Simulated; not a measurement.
# Sr4Zn4As6, r2SCAN: a self-consistent calculation at fixed positions

Program: an electronic-structure code (development build), plane waves with its own PAW datasets. The cell is a slab in vacuum. It was generated, and needn't be a real material.

## Input

Lengths are in Å, energies in eV and positions fractional. Keys for the starting density, mixing and convergence are left out.

```yaml
crystal:
  lattice:
    - [9.794766, 0.0, 0.0]
    - [-0.191007, 8.707847, 0.0]
    - [0.0, 0.0, 20.95264014]
  atoms:
    - { symbol: Sr, position: [0.317259, 0.842614, 0.4411614] }
    - { symbol: Sr, position: [0.655139, 0.130725, 0.4056768] }
    - { symbol: Sr, position: [0.853972, 0.586979, 0.59180549] }
    - { symbol: Sr, position: [0.015612, 0.227107, 0.46400627] }
    - { symbol: Zn, position: [0.651615, 0.7088, 0.46773168] }
    - { symbol: Zn, position: [0.231379, 0.130797, 0.57763435] }
    - { symbol: Zn, position: [0.585186, 0.387225, 0.53741565] }
    - { symbol: Zn, position: [0.28283, 0.438945, 0.51188761] }
    - { symbol: As, position: [0.81544, 0.950415, 0.51408881] }
    - { symbol: As, position: [0.048019, 0.874889, 0.53455264] }
    - { symbol: As, position: [0.107758, 0.375567, 0.5943232] }
    - { symbol: As, position: [0.770549, 0.454979, 0.45720524] }
    - { symbol: As, position: [0.399033, 0.166573, 0.50316113] }
    - { symbol: As, position: [0.457564, 0.655252, 0.55110482] }
kpoints:
  mp_grid: { grid: [2, 2, 1], shift: [0.5, 0.5, 0.0] }
magnetization:
  spin_polarized: false
scf:
  occupations: { method: fermi_dirac }
  lower_state_search: "off"
hamiltonian:
  pseudopotentials: { kind: paw }
  xc: r2scan
efield:
  axis: 3
  dipole_correction: true
basis:
  ecutwfc: 500
```

## Result

- Free energy: -56712.6623 eV per cell, -4050.9045 eV per atom (its zero depends on the PAW datasets)
- Energy extrapolated to zero smearing: -56712.5864 eV per cell
- Valence electrons: 178
- k-points at the start of the run: 2
- Spin: not polarised

Electrons near each atom are the smooth valence density's integral over a sphere (radii in Å: Sr 1.40, Zn 1.40, As 1.40). The spheres may overlap, only waves up to 11 Å⁻¹ are summed, and the values aren't ionic charges.

| Atom | Electrons |
|---|---|
| Sr 1 | 7.96 |
| Sr 2 | 7.97 |
| Sr 3 | 7.95 |
| Sr 4 | 8.00 |
| Zn 5 | 11.07 |
| Zn 6 | 11.19 |
| Zn 7 | 11.05 |
| Zn 8 | 11.13 |
| As 9 | 13.94 |
| As 10 | 13.94 |
| As 11 | 14.03 |
| As 12 | 14.08 |
| As 13 | 14.12 |
| As 14 | 13.91 |

Long-wave Fourier components of the smooth valence density, as its integral over the cell times exp(-iG·r), in electrons:

| h k l | d, Å | Re | Im |
|---|---|---|---|
| 0 0 1 | 20.953 | -166 | 15.0 |
| 0 0 2 | 10.476 | 133 | -25.8 |
| 1 0 0 | 9.792 | -4.82 | -0.15 |
| 1 0 1 | 8.871 | 20.3 | 8.74 |
| 1 0 -1 | 8.871 | -7.94 | -9.50 |
| 0 1 0 | 8.708 | -11.0 | -12.3 |
| 0 1 1 | 8.041 | 10.9 | 1.55 |
| 0 1 -1 | 8.041 | 7.73 | 18.8 |
| 1 0 2 | 7.154 | -33.8 | -12.0 |
| 1 0 -2 | 7.154 | 14.8 | 15.7 |
| 0 0 3 | 6.984 | -90.2 | 29.6 |
| 0 1 2 | 6.697 | -7.31 | 8.19 |
| 0 1 -2 | 6.697 | -2.51 | -17.6 |
| 1 -1 0 | 6.579 | 28.3 | -5.30 |

This state isn't known to be the ground state.
